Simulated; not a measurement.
# CeNi2Al4Be, a composed functional: a self-consistent calculation at fixed positions

Program: an electronic-structure code (development build), plane waves with its own PAW datasets. The cell is a crystal's, with a point defect. It was generated, and needn't be a real material.

## Input

Lengths are in Å, energies in eV and positions fractional. Keys for the starting density, mixing and convergence are left out.

```yaml
crystal:
  lattice:
    - [0.056483, 0.083121, 3.945324]
    - [3.711858, -4.77349, 1.922585]
    - [3.545792, 4.693233, -1.823357]
  atoms:
    - { symbol: Ce, position: [0.976784, 0.018366, 0.006869] }
    - { symbol: Ni, position: [0.771574, 0.749788, 0.273731] }
    - { symbol: Ni, position: [0.225652, 0.226982, 0.726066] }
    - { symbol: Al, position: [0.308463, 0.825556, 0.504315] }
    - { symbol: Be, position: [0.642121, 0.119516, 0.437651] }
    - { symbol: Al, position: [0.606029, 0.563673, 0.785728] }
    - { symbol: Al, position: [0.400271, 0.440498, 0.148356] }
    - { symbol: Al, position: [0.012166, 0.565292, 0.498705] }
kpoints:
  mp_grid: { grid: [5, 3, 3], shift: [0.0, 0.5, 0.5] }
magnetization:
  spin_polarized: false
scf:
  occupations: { method: fermi_dirac }
  lower_state_search: "off"
hamiltonian:
  pseudopotentials: { kind: paw }
  xc: { exchange: { pbe: 0.14, slater: 0.86 }, correlation: vwn5 }
basis:
  ecutwfc: 420
```

## Result

- Free energy: -20169.8108 eV per cell, -2521.2264 eV per atom (its zero depends on the PAW datasets)
- Energy extrapolated to zero smearing: -20169.6727 eV per cell
- Valence electrons: 62
- k-points at the start of the run: 23
- Spin: not polarised

Electrons near each atom are the smooth valence density's integral over a sphere (radii in Å: Ce 1.40, Ni 1.38, Al 1.40, Be 1.31). The spheres may overlap, only waves up to 11 Å⁻¹ are summed, and the values aren't ionic charges.

| Atom | Electrons |
|---|---|
| Ce 1 | 9.30 |
| Ni 2 | 18.14 |
| Ni 3 | 17.60 |
| Al 4 | 2.57 |
| Be 5 | 1.67 |
| Al 6 | 2.09 |
| Al 7 | 2.13 |
| Al 8 | 2.90 |

Long-wave Fourier components of the smooth valence density, as its integral over the cell times exp(-iG·r), in electrons:

| h k l | d, Å | Re | Im |
|---|---|---|---|
| 0 1 0 | 5.841 | 7.88 | 0.77 |
| 0 0 1 | 5.711 | 0.31 | -0.58 |
| 0 1 -1 | 4.771 | -23.8 | -3.90 |
| 1 0 0 | 3.699 | 8.81 | 0.61 |
| 0 1 1 | 3.627 | 33.1 | -0.19 |
| 1 1 -1 | 3.590 | 2.64 | -0.02 |
| 1 1 0 | 3.506 | -22.0 | -1.58 |
| 1 0 -1 | 3.422 | -23.6 | 0.90 |
| 0 2 -1 | 2.938 | 4.30 | -0.21 |
| 0 2 0 | 2.921 | -21.5 | -5.48 |
| 0 1 -2 | 2.888 | 10.8 | 0.12 |
| 1 0 1 | 2.861 | 29.1 | 0.69 |
| 0 0 2 | 2.855 | -20.6 | -0.22 |
| 1 -1 0 | 2.846 | 29.9 | -0.81 |

This state isn't known to be the ground state.
